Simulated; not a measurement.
# SeCs2Cl6, r2SCAN: a self-consistent calculation at fixed positions

Program: an electronic-structure code (development build), plane waves with its own PAW datasets. The cell is a known structure type with other elements put in, at an estimated volume. It was generated, and needn't be a real material.

## Input

Lengths are in Å, energies in eV and positions fractional. Keys for the starting density, mixing and convergence are left out.

```yaml
crystal:
  lattice:
    - [0.0, 5.007613, 5.007613]
    - [5.007613, 0.0, 5.007613]
    - [5.007613, 5.007613, 0.0]
  atoms:
    - { symbol: Se, position: [0.0, 0.0, 0.0] }
    - { symbol: Cs, position: [0.25, 0.25, 0.25] }
    - { symbol: Cs, position: [0.75, 0.75, 0.75] }
    - { symbol: Cl, position: [0.76, 0.24, 0.24] }
    - { symbol: Cl, position: [0.24, 0.76, 0.24] }
    - { symbol: Cl, position: [0.24, 0.76, 0.76] }
    - { symbol: Cl, position: [0.76, 0.24, 0.76] }
    - { symbol: Cl, position: [0.24, 0.24, 0.76] }
    - { symbol: Cl, position: [0.76, 0.76, 0.24] }
kpoints:
  mp_grid: { grid: [3, 3, 3], shift: [0.0, 0.0, 0.0] }
magnetization:
  spin_polarized: false
scf:
  occupations: { method: gaussian, width: 0.1002 }
  lower_state_search: "off"
hamiltonian:
  pseudopotentials: { kind: paw }
  xc: r2scan
basis:
  ecutwfc: 500
```

## Result

- Free energy: -23363.1993 eV per cell, -2595.9110 eV per atom (its zero depends on the PAW datasets)
- Energy extrapolated to zero smearing: -23363.1993 eV per cell
- Valence electrons: 76
- k-points at the start of the run: 4
- Spin: not polarised

Electrons near each atom are the smooth valence density's integral over a sphere (radii in Å: Se 1.40, Cs 1.40, Cl 1.28). The spheres may overlap, only waves up to 11 Å⁻¹ are summed, and the values aren't ionic charges.

| Atom | Electrons |
|---|---|
| Se 1 | 14.86 |
| Cs 2 | 6.71 |
| Cs 3 | 6.71 |
| Cl 4 | 6.20 |
| Cl 5 | 6.20 |
| Cl 6 | 6.20 |
| Cl 7 | 6.20 |
| Cl 8 | 6.20 |
| Cl 9 | 6.20 |

Long-wave Fourier components of the smooth valence density, as its integral over the cell times exp(-iG·r), in electrons:

| h k l | d, Å | Re | Im |
|---|---|---|---|
| 0 0 1 | 5.782 | 16.1 | 0.00 |
| 0 1 0 | 5.782 | 16.1 | 0.00 |
| 1 0 0 | 5.782 | 16.1 | 0.00 |
| 1 1 1 | 5.782 | 16.1 | 0.00 |
| 0 1 1 | 5.008 | 12.7 | 0.00 |
| 1 0 1 | 5.008 | 12.7 | 0.00 |
| 1 1 0 | 5.008 | 12.7 | 0.00 |
| 0 1 -1 | 3.541 | 11.1 | 0.00 |
| 1 0 -1 | 3.541 | 11.1 | 0.00 |
| 1 1 2 | 3.541 | 11.1 | 0.00 |
| 1 2 1 | 3.541 | 11.1 | 0.00 |
| 1 -1 0 | 3.541 | 11.1 | 0.00 |
| 2 1 1 | 3.541 | 11.1 | 0.00 |
| 0 1 2 | 3.020 | 10.2 | 0.00 |

This state isn't known to be the ground state.
